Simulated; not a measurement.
# AuAgCs2Br6, PBE: a self-consistent calculation at fixed positions

Program: an electronic-structure code (development build), plane waves with its own PAW datasets. The cell is a known structure type with other elements put in, at an estimated volume. It was generated, and needn't be a real material.

## Input

Lengths are in Å, energies in eV and positions fractional. Keys for the starting density, mixing and convergence are left out.

```yaml
crystal:
  lattice:
    - [0.0, 7.569716, 0.0]
    - [7.569716, 0.0, 0.0]
    - [3.784858, 3.784858, -5.646516]
  atoms:
    - { symbol: Au, position: [0.0, 0.0, 0.0] }
    - { symbol: Ag, position: [0.5, 0.5, 0.0] }
    - { symbol: Cs, position: [0.75, 0.25, 0.5] }
    - { symbol: Cs, position: [0.25, 0.75, 0.5] }
    - { symbol: Br, position: [0.285, 0.285, 0.43] }
    - { symbol: Br, position: [0.715, 0.715, 0.57] }
    - { symbol: Br, position: [0.22, 0.22, 0.0] }
    - { symbol: Br, position: [0.22, 0.78, 0.0] }
    - { symbol: Br, position: [0.78, 0.78, 0.0] }
    - { symbol: Br, position: [0.78, 0.22, 0.0] }
kpoints:
  mp_grid: { grid: [3, 3, 3], shift: [0.0, 0.0, 0.5] }
magnetization:
  spin_polarized: false
scf:
  occupations: { method: fermi_dirac }
  lower_state_search: "off"
hamiltonian:
  pseudopotentials: { kind: paw }
  xc: pbe
basis:
  ecutwfc: 420
```

## Result

- Free energy: -48789.1460 eV per cell, -4878.9146 eV per atom (its zero depends on the PAW datasets)
- Energy extrapolated to zero smearing: -48789.1453 eV per cell
- Valence electrons: 98
- k-points at the start of the run: 6
- Spin: not polarised

Electrons near each atom are the smooth valence density's integral over a sphere (radii in Å: Au 1.40, Ag 1.40, Cs 1.40, Br 1.40). The spheres may overlap, only waves up to 11 Å⁻¹ are summed, and the values aren't ionic charges.

| Atom | Electrons |
|---|---|
| Au 1 | 18.18 |
| Ag 2 | 18.09 |
| Cs 3 | 6.68 |
| Cs 4 | 6.68 |
| Br 5 | 6.14 |
| Br 6 | 6.14 |
| Br 7 | 6.19 |
| Br 8 | 6.19 |
| Br 9 | 6.19 |
| Br 10 | 6.19 |

Long-wave Fourier components of the smooth valence density, as the integral over the cell of the density times exp(-iG·r), in electrons:

| h k l | d, Å | Re | Im |
|---|---|---|---|
| 0 1 0 | 6.288 | 1.43 | 0.00 |
| 1 0 0 | 6.288 | 1.43 | 0.00 |
| 0 1 1 | 6.288 | 1.43 | 0.00 |
| 1 0 1 | 6.288 | 1.43 | 0.00 |
| 0 0 1 | 5.646 | 32.1 | 0.00 |
| 1 1 1 | 5.353 | 31.7 | 0.00 |
| 1 -1 0 | 5.353 | 31.7 | 0.00 |
| 1 1 0 | 3.885 | 30.5 | 0.00 |
| 1 1 2 | 3.885 | 30.5 | 0.00 |
| 1 -1 1 | 3.885 | 30.5 | 0.00 |
| 1 -1 -1 | 3.885 | 30.5 | 0.00 |
| 0 2 1 | 3.785 | 30.0 | 0.00 |
| 2 0 1 | 3.785 | 30.0 | 0.00 |
| 0 1 -1 | 3.371 | 6.03 | 0.00 |

This state isn't known to be the ground state.
